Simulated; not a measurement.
# Te2, a composed functional: a self-consistent calculation at fixed positions

Program: an electronic-structure code (development build), plane waves with its own PAW datasets. The cell is a crystal's, with a point defect. It was generated, and needn't be a real material.

## Input

Lengths are in Å, energies in eV and positions fractional. Keys for the starting density, mixing and convergence are left out.

```yaml
crystal:
  lattice:
    - [-3.541908, -0.00763, 0.003475]
    - [1.75859, -0.007993, 12.677732]
    - [1.777612, 3.094379, -0.004634]
  atoms:
    - { symbol: Te, position: [0.273345, 0.868243, 0.689899] }
    - { symbol: Te, position: [0.400636, 0.137685, 0.655014] }
kpoints:
  mp_grid: { grid: [6, 2, 6], shift: [0.0, 0.0, 0.0] }
magnetization:
  spin_polarized: false
scf:
  occupations: { method: gaussian, width: 0.1757 }
  lower_state_search: "off"
hamiltonian:
  pseudopotentials: { kind: paw }
  xc:
    exchange: { pbe: { weight: 1.0, kappa: 0.728, mu: 0.1924 } }
    correlation: lda
basis:
  ecutwfc: 420
```

## Result

- Free energy: -14026.3483 eV per cell, -7013.1741 eV per atom (its zero depends on the PAW datasets)
- Energy extrapolated to zero smearing: -14026.3245 eV per cell
- Valence electrons: 32
- k-points at the start of the run: 40
- Spin: not polarised

Electrons near each atom are the smooth valence density's integral over a sphere (radii in Å: Te 1.40). The spheres may overlap, only waves up to 11 Å⁻¹ are summed, and the values aren't ionic charges.

| Atom | Electrons |
|---|---|
| Te 1 | 13.84 |
| Te 2 | 13.84 |

Long-wave Fourier components of the smooth valence density, as its integral over the cell times exp(-iG·r), in electrons:

| h k l | d, Å | Re | Im |
|---|---|---|---|
| 0 1 0 | 12.679 | 20.4 | -0.38 |
| 0 2 0 | 6.340 | -3.37 | 0.12 |
| 0 3 0 | 4.226 | -19.4 | 1.09 |
| 0 4 0 | 3.170 | -18.9 | 1.41 |
| 0 0 1 | 3.091 | -8.91 | 16.8 |
| 1 0 -1 | 3.057 | -8.47 | 14.2 |
| 1 -1 -1 | 3.055 | -9.43 | 15.2 |
| 1 0 0 | 3.046 | -9.05 | -14.9 |
| 1 -1 0 | 3.045 | -8.59 | -14.7 |
| 0 1 -1 | 3.004 | -5.23 | -9.44 |
| 0 1 1 | 3.001 | -6.25 | 12.3 |
| 1 1 -1 | 2.895 | -1.92 | 3.37 |
| 1 -2 -1 | 2.890 | -3.72 | 5.74 |
| 1 1 0 | 2.884 | -3.09 | -4.87 |

This state isn't known to be the ground state.
